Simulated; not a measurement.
# Ir4Y2Si4, r2SCAN with spin-orbit coupling: a self-consistent calculation at fixed positions

Program: an electronic-structure code (development build), plane waves with its own PAW datasets. The cell is strained, with displaced atoms. It was generated, and needn't be a real material.

## Input

Lengths are in Å, energies in eV and positions fractional. Keys for the starting density, mixing and convergence are left out.

```yaml
crystal:
  lattice:
    - [3.991494, 0.018529, -0.001016]
    - [0.018529, 3.984594, -0.00886]
    - [-0.002426, -0.021148, 9.519767]
  atoms:
    - { symbol: Ir, position: [0.754592, 0.243223, 0.984436] }
    - { symbol: Ir, position: [0.258064, 0.755975, 0.99576] }
    - { symbol: Ir, position: [0.259715, 0.255012, 0.632122] }
    - { symbol: Ir, position: [0.743078, 0.733708, 0.369692] }
    - { symbol: "Y", position: [0.249583, 0.240926, 0.249277] }
    - { symbol: "Y", position: [0.738468, 0.751493, 0.748643] }
    - { symbol: Si, position: [0.745434, 0.251033, 0.49518] }
    - { symbol: Si, position: [0.251674, 0.745671, 0.504908] }
    - { symbol: Si, position: [0.264177, 0.245129, 0.863032] }
    - { symbol: Si, position: [0.752499, 0.754864, 0.137056] }
kpoints:
  mp_grid: { grid: [5, 5, 2], shift: [0.5, 0.5, 0.0] }
magnetization:
  noncollinear: true
  spin_orbit: true
scf:
  occupations: { method: fermi_dirac, width: 0.0491 }
hamiltonian:
  pseudopotentials: { kind: paw_fr }
  xc: r2scan
basis:
  ecutwfc: 500
```

## Result

- Free energy: -57971.3380 eV per cell, -5797.1338 eV per atom (its zero depends on the PAW datasets)
- Energy extrapolated to zero smearing: -57971.3235 eV per cell
- Valence electrons: 106
- k-points at the start of the run: 26
- Spin: spinor wavefunctions, with every site's spin moment under 0.01 μB

Electrons near each atom are the smooth valence density's integral over a sphere (radii in Å: Ir 1.40, Y 1.40, Si 1.40). The spheres may overlap, only waves up to 11 Å⁻¹ are summed, and the values aren't ionic charges.

| Atom | Electrons |
|---|---|
| Ir 1 | 16.47 |
| Ir 2 | 16.46 |
| Ir 3 | 16.76 |
| Ir 4 | 16.75 |
| Y 5 | 8.97 |
| Y 6 | 9.03 |
| Si 7 | 4.24 |
| Si 8 | 4.23 |
| Si 9 | 4.77 |
| Si 10 | 4.33 |

Long-wave Fourier components of the smooth valence density, as its integral over the cell times exp(-iG·r), in electrons:

| h k l | d, Å | Re | Im |
|---|---|---|---|
| 0 0 1 | 9.520 | 7.73 | 2.13 |
| 0 0 2 | 4.760 | 13.1 | 3.22 |
| 1 0 0 | 3.991 | -2.32 | 0.02 |
| 0 1 0 | 3.984 | -0.16 | -0.03 |
| 1 0 -1 | 3.682 | -5.84 | 0.54 |
| 0 1 -1 | 3.681 | -5.70 | -0.47 |
| 1 0 1 | 3.680 | 6.98 | -1.02 |
| 0 1 1 | 3.670 | 10.0 | 0.26 |
| 0 0 3 | 3.173 | 32.6 | 3.64 |
| 0 1 -2 | 3.062 | 16.9 | 1.03 |
| 1 0 -2 | 3.059 | 19.9 | -0.03 |
| 1 0 2 | 3.058 | -19.4 | 0.16 |
| 0 1 2 | 3.049 | -15.9 | -0.22 |
| 1 1 0 | 2.833 | -9.65 | -1.67 |

This state isn't known to be the ground state.
